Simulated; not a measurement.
# Sc2P2Te8, BLYP: a self-consistent calculation at fixed positions

Program: an electronic-structure code (development build), plane waves with its own PAW datasets. The cell is a known structure type with other elements put in, then strained and with its atoms displaced. It was generated, and needn't be a real material.

## Input

Lengths are in Å, energies in eV and positions fractional. Keys for the starting density, mixing and convergence are left out.

```yaml
crystal:
  lattice:
    - [-4.505051, 4.540581, 3.717759]
    - [4.526553, -4.795125, 4.03113]
    - [4.459784, 4.749859, -4.00672]
  atoms:
    - { symbol: Sc, position: [0.868093, 0.095216, 0.705166] }
    - { symbol: Sc, position: [0.126485, 0.853745, 0.228677] }
    - { symbol: P, position: [0.624222, 0.348053, 0.232255] }
    - { symbol: P, position: [0.3813, 0.636514, 0.729552] }
    - { symbol: Te, position: [0.632629, 0.193673, 0.432491] }
    - { symbol: Te, position: [0.193818, 0.271243, 0.575961] }
    - { symbol: Te, position: [0.308639, 0.224164, 0.118422] }
    - { symbol: Te, position: [0.201675, 0.641895, 0.921598] }
    - { symbol: Te, position: [0.37315, 0.806794, 0.590897] }
    - { symbol: Te, position: [0.82838, 0.388408, 0.107374] }
    - { symbol: Te, position: [0.729364, 0.794487, 0.959914] }
    - { symbol: Te, position: [0.791303, 0.727361, 0.431208] }
kpoints:
  mp_grid: { grid: [3, 3, 3], shift: [0.5, 0.5, 0.5] }
magnetization:
  spin_polarized: false
scf:
  occupations: { method: fermi_dirac, width: 0.0974 }
  lower_state_search: "off"
hamiltonian:
  pseudopotentials: { kind: paw }
  xc: blyp
basis:
  ecutwfc: 420
```

## Result

- Free energy: -61765.9113 eV per cell, -5147.1593 eV per atom (its zero depends on the PAW datasets)
- Energy extrapolated to zero smearing: -61765.8836 eV per cell
- Valence electrons: 160
- k-points at the start of the run: 14
- Spin: not polarised

Electrons near each atom are the smooth valence density's integral over a sphere (radii in Å: Sc 1.40, P 1.39, Te 1.40). The spheres may overlap, only waves up to 11 Å⁻¹ are summed, and the values aren't ionic charges.

| Atom | Electrons |
|---|---|
| Sc 1 | 9.60 |
| Sc 2 | 9.58 |
| P 3 | 7.11 |
| P 4 | 6.42 |
| Te 5 | 14.44 |
| Te 6 | 14.51 |
| Te 7 | 14.86 |
| Te 8 | 14.46 |
| Te 9 | 14.74 |
| Te 10 | 14.80 |
| Te 11 | 14.45 |
| Te 12 | 14.43 |

Long-wave Fourier components of the smooth valence density, as its integral over the cell times exp(-iG·r), in electrons:

| h k l | d, Å | Re | Im |
|---|---|---|---|
| 1 -1 0 | 6.485 | -2.36 | -0.01 |
| 0 0 1 | 6.423 | -3.96 | -6.02 |
| 0 1 -1 | 6.137 | 0.27 | 3.77 |
| 0 1 0 | 5.878 | 1.24 | 3.35 |
| 1 0 -1 | 5.849 | -3.22 | -1.77 |
| 1 0 0 | 5.763 | 0.55 | 0.90 |
| 1 -1 1 | 4.638 | -43.1 | -5.40 |
| 1 -1 -1 | 4.493 | 40.5 | -3.23 |
| 1 1 -1 | 3.869 | -2.63 | -2.76 |
| 1 -2 1 | 3.742 | 16.1 | -3.01 |
| 0 1 -2 | 3.711 | 23.9 | 10.1 |
| 1 -2 0 | 3.643 | 17.4 | 4.00 |
| 1 0 -2 | 3.607 | 17.0 | 10.2 |
| 2 -1 0 | 3.562 | 13.2 | 4.23 |

This state isn't known to be the ground state.
